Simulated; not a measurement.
# ScF5LaSe, r2SCAN: a self-consistent calculation at fixed positions

Program: an electronic-structure code (development build), plane waves with its own PAW datasets. The cell is a stack of two films. It was generated, and needn't be a real material.

## Input

Lengths are in Å, energies in eV and positions fractional. Keys for the starting density, mixing and convergence are left out.

```yaml
crystal:
  lattice:
    - [4.236678, 0.018044, 0.002362]
    - [-2.13549, -3.91225, 0.012459]
    - [0.004502, -0.027352, 8.047847]
  atoms:
    - { symbol: Sc, position: [0.588253, 0.131709, 0.17689] }
    - { symbol: F, position: [0.783671, 0.515961, 0.289354] }
    - { symbol: F, position: [0.167938, 0.297437, 0.55939] }
    - { symbol: F, position: [0.378252, 0.727195, 0.071292] }
    - { symbol: F, position: [0.492013, 0.952039, 0.430656] }
    - { symbol: F, position: [0.085187, 0.131418, 0.180144] }
    - { symbol: La, position: [0.1722, 0.176594, 0.900803] }
    - { symbol: Se, position: [0.841124, 0.517948, 0.728134] }
kpoints:
  mp_grid: { grid: [5, 5, 3], shift: [0.5, 0.0, 0.0] }
magnetization:
  spin_polarized: false
scf:
  occupations: { method: fermi_dirac }
  lower_state_search: "off"
hamiltonian:
  pseudopotentials: { kind: paw }
  xc: r2scan
basis:
  ecutwfc: 500
```

## Result

- Free energy: -17937.6577 eV per cell, -2242.2072 eV per atom (its zero depends on the PAW datasets)
- Energy extrapolated to zero smearing: -17937.5924 eV per cell
- Valence electrons: 73
- k-points at the start of the run: 38
- Spin: not polarised

Electrons near each atom are the smooth valence density's integral over a sphere (radii in Å: Sc 1.40, F 0.96, La 1.40, Se 1.40). The spheres may overlap, only waves up to 11 Å⁻¹ are summed, and the values aren't ionic charges.

| Atom | Electrons |
|---|---|
| Sc 1 | 10.77 |
| F 2 | 6.77 |
| F 3 | 6.52 |
| F 4 | 6.82 |
| F 5 | 6.59 |
| F 6 | 6.79 |
| La 7 | 8.26 |
| Se 8 | 14.91 |

Long-wave Fourier components of the smooth valence density, as its integral over the cell times exp(-iG·r), in electrons:

| h k l | d, Å | Re | Im |
|---|---|---|---|
| 0 0 1 | 8.048 | 4.25 | -4.71 |
| 0 0 2 | 4.024 | -12.0 | -9.64 |
| 0 1 0 | 3.903 | -3.65 | -11.0 |
| 1 -1 0 | 3.737 | -7.21 | -6.39 |
| 1 0 0 | 3.710 | 1.98 | 2.50 |
| 0 1 1 | 3.521 | 3.00 | -14.5 |
| 0 1 -1 | 3.502 | 5.58 | 15.9 |
| 1 -1 -1 | 3.392 | -3.21 | -2.75 |
| 1 -1 1 | 3.386 | 8.16 | 6.21 |
| 1 0 1 | 3.375 | -2.07 | 7.92 |
| 1 0 -1 | 3.364 | 0.35 | -16.8 |
| 0 1 2 | 2.811 | 8.34 | 4.25 |
| 0 1 -2 | 2.792 | 16.0 | 2.08 |
| 1 -1 -2 | 2.741 | -1.11 | 19.1 |

This state isn't known to be the ground state.
